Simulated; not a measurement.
# Pt4Sb7, a composed functional: a self-consistent calculation at fixed positions

Program: an electronic-structure code (development build), plane waves with its own PAW datasets. The cell is a crystal's, with a point defect. It was generated, and needn't be a real material.

## Input

Lengths are in Å, energies in eV and positions fractional. Keys for the starting density, mixing and convergence are left out.

```yaml
crystal:
  lattice:
    - [6.475625, 0.016766, 0.02663]
    - [0.016766, 6.573515, 0.075871]
    - [0.02663, 0.075871, 6.41506]
  atoms:
    - { symbol: Pt, position: [0.003819, 0.025502, 0.0454] }
    - { symbol: Pt, position: [0.487832, 0.981346, 0.49563] }
    - { symbol: Pt, position: [0.516372, 0.500135, 0.994278] }
    - { symbol: Pt, position: [0.016327, 0.456627, 0.468754] }
    - { symbol: Sb, position: [0.361533, 0.427963, 0.367568] }
    - { symbol: Sb, position: [0.111518, 0.61652, 0.880692] }
    - { symbol: Sb, position: [0.894716, 0.141104, 0.613802] }
    - { symbol: Sb, position: [0.600852, 0.64093, 0.637288] }
    - { symbol: Sb, position: [0.896628, 0.408436, 0.136498] }
    - { symbol: Sb, position: [0.14082, 0.899254, 0.343733] }
    - { symbol: Sb, position: [0.366745, 0.128843, 0.881501] }
kpoints:
  mp_grid: { grid: [3, 3, 3], shift: [0.5, 0.5, 0.5] }
magnetization:
  spin_polarized: false
scf:
  occupations: { method: fermi_dirac }
  lower_state_search: "off"
hamiltonian:
  pseudopotentials: { kind: paw }
  xc:
    exchange: { pbe: { weight: 1.0, kappa: 1.289, mu: 0.2615 } }
    correlation: pbesol
basis:
  ecutwfc: 420
```

## Result

- Free energy: -96241.4391 eV per cell, -8749.2217 eV per atom (its zero depends on the PAW datasets)
- Energy extrapolated to zero smearing: -96241.3467 eV per cell
- Valence electrons: 177
- k-points at the start of the run: 14
- Spin: not polarised

Electrons near each atom are the smooth valence density's integral over a sphere (radii in Å: Pt 1.40, Sb 1.40). The spheres may overlap, only waves up to 11 Å⁻¹ are summed, and the values aren't ionic charges.

| Atom | Electrons |
|---|---|
| Pt 1 | 17.25 |
| Pt 2 | 17.06 |
| Pt 3 | 17.12 |
| Pt 4 | 17.55 |
| Sb 5 | 13.38 |
| Sb 6 | 13.19 |
| Sb 7 | 13.23 |
| Sb 8 | 13.27 |
| Sb 9 | 13.54 |
| Sb 10 | 13.48 |
| Sb 11 | 12.98 |

Long-wave Fourier components of the smooth valence density, as its integral over the cell times exp(-iG·r), in electrons:

| h k l | d, Å | Re | Im |
|---|---|---|---|
| 0 1 0 | 6.572 | -12.6 | -10.8 |
| 1 0 0 | 6.475 | 11.3 | -16.1 |
| 0 0 1 | 6.414 | -7.07 | -1.69 |
| 0 1 1 | 4.645 | -12.0 | -0.32 |
| 1 1 0 | 4.624 | 9.08 | -15.0 |
| 1 -1 0 | 4.601 | 1.26 | 1.20 |
| 1 0 1 | 4.575 | -1.36 | -17.2 |
| 1 0 -1 | 4.538 | 14.8 | 12.4 |
| 0 1 -1 | 4.537 | -2.50 | -7.92 |
| 1 1 1 | 3.791 | 23.4 | -3.70 |
| 1 -1 -1 | 3.757 | 28.7 | -20.9 |
| 1 -1 1 | 3.720 | 16.2 | -18.5 |
| 1 1 -1 | 3.712 | 24.4 | 13.8 |
| 0 2 0 | 3.286 | 53.8 | -7.09 |

This state isn't known to be the ground state.
